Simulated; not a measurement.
# AsY, a composed functional: a self-consistent calculation at fixed positions

Program: an electronic-structure code (development build), plane waves with its own PAW datasets. The cell is a known structure type with other elements put in, then strained and with its atoms displaced. It was generated, and needn't be a real material.

## Input

Lengths are in Å, energies in eV and positions fractional. Keys for the starting density, mixing and convergence are left out.

```yaml
crystal:
  lattice:
    - [1.769374, 3.154691, 0.095868]
    - [-1.817748, 3.182619, 0.062928]
    - [0.032093, 0.089326, 3.554434]
  atoms:
    - { symbol: As, position: [0.948013, 0.01499, 0.999317] }
    - { symbol: "Y", position: [0.600927, 0.670684, 0.501415] }
kpoints:
  mp_grid: { grid: [6, 6, 5], shift: [0.0, 0.5, 0.0] }
magnetization:
  spin_polarized: false
scf:
  occupations: { method: fermi_dirac }
  lower_state_search: "off"
hamiltonian:
  pseudopotentials: { kind: paw }
  xc: { exchange: b88, correlation: pbe }
basis:
  ecutwfc: 420
```

## Result

- Free energy: -8730.9789 eV per cell, -4365.4895 eV per atom (its zero depends on the PAW datasets)
- Energy extrapolated to zero smearing: -8730.9725 eV per cell
- Valence electrons: 26
- k-points at the start of the run: 90
- Spin: not polarised

Electrons near each atom are the smooth valence density's integral over a sphere (radii in Å: As 1.40, Y 1.40). The spheres may overlap, only waves up to 11 Å⁻¹ are summed, and the values aren't ionic charges.

| Atom | Electrons |
|---|---|
| As 1 | 14.50 |
| Y 2 | 9.18 |

Long-wave Fourier components of the smooth valence density, as its integral over the cell times exp(-iG·r), in electrons:

| h k l | d, Å | Re | Im |
|---|---|---|---|
| 0 0 1 | 3.551 | 5.07 | 0.11 |
| 1 1 0 | 3.165 | 9.54 | -3.23 |
| 0 1 0 | 3.142 | 7.78 | 3.98 |
| 1 0 0 | 3.099 | 5.40 | 6.65 |
| 1 1 1 | 2.424 | 8.89 | 6.00 |
| 1 0 1 | 2.384 | 11.1 | 0.35 |
| 0 1 1 | 2.363 | 10.1 | -4.19 |
| 0 1 -1 | 2.343 | 10.0 | -4.19 |
| 1 1 -1 | 2.306 | 8.36 | 5.55 |
| 1 0 -1 | 2.289 | 10.6 | 0.33 |
| 1 2 0 | 1.832 | 8.60 | 1.72 |
| 2 1 0 | 1.806 | 6.97 | 4.99 |
| 1 -1 0 | 1.793 | 7.75 | 3.50 |
| 0 0 2 | 1.775 | 8.27 | 0.02 |

This state isn't known to be the ground state.
